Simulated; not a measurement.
# RuZr, revPBE: a self-consistent calculation at fixed positions

Program: an electronic-structure code (development build), plane waves with its own PAW datasets. The cell is a known structure type with other elements put in, then strained and with its atoms displaced. It was generated, and needn't be a real material.

## Input

Lengths are in Å, energies in eV and positions fractional. Keys for the starting density, mixing and convergence are left out.

```yaml
crystal:
  lattice:
    - [3.274837, 0.022315, -0.015378]
    - [0.022315, 3.320868, -0.022365]
    - [-0.015378, -0.022365, 3.289227]
  atoms:
    - { symbol: Ru, position: [0.989314, 0.966095, 0.042762] }
    - { symbol: Zr, position: [0.492146, 0.465351, 0.445065] }
kpoints:
  mp_grid: { grid: [6, 5, 6], shift: [0.5, 0.5, 0.5] }
magnetization:
  spin_polarized: false
scf:
  occupations: { method: fermi_dirac, width: 0.012 }
  lower_state_search: "off"
hamiltonian:
  pseudopotentials: { kind: paw }
  xc: revpbe
basis:
  ecutwfc: 420
```

## Result

- Free energy: -10073.5995 eV per cell, -5036.7997 eV per atom (its zero depends on the PAW datasets)
- Energy extrapolated to zero smearing: -10073.5989 eV per cell
- Valence electrons: 28
- k-points at the start of the run: 90
- Spin: not polarised

Electrons near each atom are the smooth valence density's integral over a sphere (radii in Å: Ru 1.40, Zr 1.40). The spheres may overlap, only waves up to 11 Å⁻¹ are summed, and the values aren't ionic charges.

| Atom | Electrons |
|---|---|
| Ru 1 | 15.24 |
| Zr 2 | 10.20 |

Long-wave Fourier components of the smooth valence density, as its integral over the cell times exp(-iG·r), in electrons:

| h k l | d, Å | Re | Im |
|---|---|---|---|
| 0 1 0 | 3.320 | 3.89 | 0.81 |
| 0 0 1 | 3.289 | 3.93 | -5.06 |
| 1 0 0 | 3.275 | 3.92 | 0.38 |
| 0 1 -1 | 2.353 | 10.7 | 2.88 |
| 1 1 0 | 2.347 | 11.1 | 3.12 |
| 1 0 -1 | 2.331 | 10.8 | 1.19 |
| 0 1 1 | 2.321 | 10.7 | 1.78 |
| 1 -1 0 | 2.316 | 11.1 | -1.73 |
| 1 0 1 | 2.310 | 10.8 | 0.13 |
| 1 1 -1 | 1.925 | 1.63 | 3.00 |
| 1 1 1 | 1.896 | 2.86 | -1.56 |
| 1 -1 1 | 1.896 | 1.95 | -2.57 |
| 1 -1 -1 | 1.891 | 2.66 | 2.00 |
| 0 2 0 | 1.660 | 5.40 | 2.47 |

This state isn't known to be the ground state.
